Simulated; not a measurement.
# NiMn3N, r2SCAN: a self-consistent calculation at fixed positions

Program: an electronic-structure code (development build), plane waves with its own PAW datasets. The cell is disordered. It was generated, and needn't be a real material.

## Input

Lengths are in Å, energies in eV and positions fractional. Keys for the starting density, mixing and convergence are left out.

```yaml
crystal:
  lattice:
    - [3.652641, 0.18208, -0.689179]
    - [0.141005, 3.673092, 0.012892]
    - [0.445021, -0.658162, 4.335754]
  atoms:
    - { symbol: Ni, position: [0.150353, 0.015915, 0.672415] }
    - { symbol: Mn, position: [0.634617, 0.57738, 0.530017] }
    - { symbol: Mn, position: [0.50875, 0.036493, 0.146403] }
    - { symbol: Mn, position: [0.05247, 0.58399, 0.997642] }
    - { symbol: "N", position: [0.006333, 0.219816, 0.294409] }
kpoints:
  mp_grid: { grid: [5, 5, 4], shift: [0.5, 0.5, 0.0] }
magnetization:
  spin_polarized: false
scf:
  occupations: { method: fermi_dirac }
  lower_state_search: "off"
hamiltonian:
  pseudopotentials: { kind: paw }
  xc: r2scan
basis:
  ecutwfc: 500
```

## Result

- Free energy: -17937.7516 eV per cell, -3587.5503 eV per atom (its zero depends on the PAW datasets)
- Energy extrapolated to zero smearing: -17937.6171 eV per cell
- Valence electrons: 68
- k-points at the start of the run: 51
- Spin: not polarised

Electrons near each atom are the smooth valence density's integral over a sphere (radii in Å: Ni 1.38, Mn 1.40, N 1.02). The spheres may overlap, only waves up to 11 Å⁻¹ are summed, and the values aren't ionic charges.

| Atom | Electrons |
|---|---|
| Ni 1 | 18.07 |
| Mn 2 | 14.59 |
| Mn 3 | 14.90 |
| Mn 4 | 14.77 |
| N 5 | 4.87 |

Long-wave Fourier components of the smooth valence density, as the integral over the cell of the density times exp(-iG·r), in electrons:

| h k l | d, Å | Re | Im |
|---|---|---|---|
| 0 0 1 | 4.350 | -0.66 | 2.53 |
| 1 0 0 | 3.696 | 4.13 | -6.60 |
| 0 1 0 | 3.629 | 6.45 | 3.47 |
| 0 1 -1 | 2.992 | 4.46 | -0.89 |
| 1 0 -1 | 2.934 | -3.03 | -16.3 |
| 1 0 1 | 2.712 | 13.5 | 5.40 |
| 1 1 0 | 2.691 | -6.48 | -13.5 |
| 0 1 1 | 2.618 | -4.74 | 2.10 |
| 1 -1 0 | 2.498 | -0.62 | -13.1 |
| 1 1 -1 | 2.470 | -26.4 | 10.4 |
| 1 -1 1 | 2.204 | -14.8 | 17.5 |
| 0 0 2 | 2.175 | 5.13 | -18.5 |
| 1 1 1 | 2.142 | -4.95 | 30.9 |
| 1 -1 -1 | 2.130 | -32.2 | -9.81 |

This state isn't known to be the ground state. Spin polarisation was switched off, and a magnetic state may lie much lower.
